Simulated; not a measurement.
# Pt2Ge2, a composed functional: a self-consistent calculation at fixed positions

Program: an electronic-structure code (development build), plane waves with its own PAW datasets. The cell is a known structure type with other elements put in, then strained and with its atoms displaced. It was generated, and needn't be a real material.

## Input

Lengths are in Å, energies in eV and positions fractional. Keys for the starting density, mixing and convergence are left out.

```yaml
crystal:
  lattice:
    - [1.888663, 3.308602, 0.016893]
    - [-1.835041, 3.277643, 0.001737]
    - [0.020081, 0.014252, 5.053329]
  atoms:
    - { symbol: Pt, position: [0.034295, 0.9604, 0.005966] }
    - { symbol: Pt, position: [0.993196, 0.997938, 0.497073] }
    - { symbol: Ge, position: [0.292331, 0.356219, 0.268907] }
    - { symbol: Ge, position: [0.706347, 0.612942, 0.742181] }
kpoints:
  mp_grid: { grid: [4, 4, 2], shift: [0, 0, 0] }
magnetization:
  spin_polarized: false
scf:
  occupations: { method: fermi_dirac }
hamiltonian:
  pseudopotentials: { kind: paw }
  xc:
    exchange: hjs_pbesol
    correlation: pbesol
    exx: { coeff: 0.197, omega: 0.199 }
basis:
  ecutwfc: 420
```

## Result

The hybrid ran on the mesh above. Its free energy and density were then corrected to a 6×6×4 mesh, by adding the change that a PBEsol run showed between the two meshes.

- Free energy: -33355.6758 eV per cell, -8338.9189 eV per atom (its zero depends on the PAW datasets)
- Valence electrons: 64
- k-points at the start of the run: 20
- Spin: not polarised

Electrons near each atom are the smooth valence density's integral over a sphere (radii in Å: Pt 1.40, Ge 1.40). The spheres may overlap, only waves up to 11 Å⁻¹ are summed, and the values aren't ionic charges.

| Atom | Electrons |
|---|---|
| Pt 1 | 17.51 |
| Pt 2 | 17.65 |
| Ge 3 | 13.49 |
| Ge 4 | 13.38 |

Long-wave Fourier components of the smooth valence density, as its integral over the cell times exp(-iG·r), in electrons:

| h k l | d, Å | Re | Im |
|---|---|---|---|
| 0 0 1 | 5.053 | -2.00 | -0.77 |
| 1 1 0 | 3.293 | 13.2 | 0.00 |
| 1 0 0 | 3.264 | 17.7 | -2.03 |
| 0 1 0 | 3.219 | 8.93 | 1.65 |
| 1 1 1 | 2.766 | 16.5 | 0.30 |
| 1 0 1 | 2.754 | -17.5 | -2.61 |
| 1 1 -1 | 2.752 | -14.7 | -1.67 |
| 1 0 -1 | 2.730 | 17.7 | -1.31 |
| 0 1 -1 | 2.720 | 13.5 | 4.71 |
| 0 1 1 | 2.709 | -12.1 | 1.04 |
| 0 0 2 | 2.527 | 1.08 | 0.85 |
| 1 1 2 | 2.010 | 18.1 | 0.48 |
| 1 0 2 | 2.007 | 18.7 | -1.76 |
| 1 1 -2 | 1.999 | 22.0 | 2.42 |

This state isn't known to be the ground state.
